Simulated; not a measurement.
# Cs3BrF6, PBE: a self-consistent calculation at fixed positions

Program: an electronic-structure code (development build), plane waves with its own PAW datasets. The cell is a slab in vacuum. It was generated, and needn't be a real material.

## Input

Lengths are in Å, energies in eV and positions fractional. Keys for the starting density, mixing and convergence are left out.

```yaml
crystal:
  lattice:
    - [7.210769, 0.0, 0.0]
    - [-3.639423, 5.748741, 0.0]
    - [0.0, 0.0, 21.76468171]
  atoms:
    - { symbol: Cs, position: [0.332682, 0.710007, 0.52366375] }
    - { symbol: Cs, position: [0.657693, 0.362488, 0.45887718] }
    - { symbol: Cs, position: [0.00678, 0.05265, 0.59151341] }
    - { symbol: Br, position: [0.967275, 0.023521, 0.39054098] }
    - { symbol: F, position: [0.131372, 0.9178, 0.44316767] }
    - { symbol: F, position: [0.935985, 0.523353, 0.60945903] }
    - { symbol: F, position: [0.559499, 0.513685, 0.60588296] }
    - { symbol: F, position: [0.700011, 0.915898, 0.44691473] }
    - { symbol: F, position: [0.123394, 0.300484, 0.4382672] }
    - { symbol: F, position: [0.543712, 0.11605, 0.60159261] }
kpoints:
  mp_grid: { grid: [3, 3, 1], shift: [0.0, 0.5, 0.0] }
magnetization:
  spin_polarized: false
scf:
  occupations: { method: fermi_dirac }
  lower_state_search: "off"
hamiltonian:
  pseudopotentials: { kind: paw }
  xc: pbe
efield:
  axis: 3
  dipole_correction: true
basis:
  ecutwfc: 420
```

## Result

- Free energy: -24642.5784 eV per cell, -2464.2578 eV per atom (its zero depends on the PAW datasets)
- Energy extrapolated to zero smearing: -24642.3236 eV per cell
- Valence electrons: 76
- k-points at the start of the run: 5
- Spin: not polarised

Electrons near each atom are the smooth valence density's integral over a sphere (radii in Å: Cs 1.40, Br 1.40, F 0.96). The spheres may overlap, only waves up to 11 Å⁻¹ are summed, and the values aren't ionic charges.

| Atom | Electrons |
|---|---|
| Cs 1 | 6.69 |
| Cs 2 | 6.67 |
| Cs 3 | 6.66 |
| Br 4 | 6.17 |
| F 5 | 6.62 |
| F 6 | 6.49 |
| F 7 | 6.49 |
| F 8 | 6.63 |
| F 9 | 6.63 |
| F 10 | 6.50 |

Long-wave Fourier components of the smooth valence density, as its integral over the cell times exp(-iG·r), in electrons:

| h k l | d, Å | Re | Im |
|---|---|---|---|
| 0 0 1 | 21.765 | -65.8 | 5.17 |
| 0 0 2 | 10.882 | 39.8 | -6.11 |
| 0 0 3 | 7.255 | -8.78 | 0.82 |
| 1 -1 0 | 6.125 | 5.22 | -0.41 |
| 1 0 0 | 6.093 | 5.55 | 4.34 |
| 1 -1 1 | 5.896 | 1.44 | -5.93 |
| 1 -1 -1 | 5.896 | -9.24 | 5.10 |
| 1 0 1 | 5.867 | -6.84 | -8.85 |
| 1 0 -1 | 5.867 | -1.38 | 3.21 |
| 0 1 0 | 5.749 | 6.58 | -3.99 |
| 0 1 1 | 5.558 | -5.92 | -5.09 |
| 0 1 -1 | 5.558 | -6.05 | 10.6 |
| 0 0 4 | 5.441 | -15.7 | 9.37 |
| 1 -1 2 | 5.338 | -7.42 | 11.3 |

This state isn't known to be the ground state.
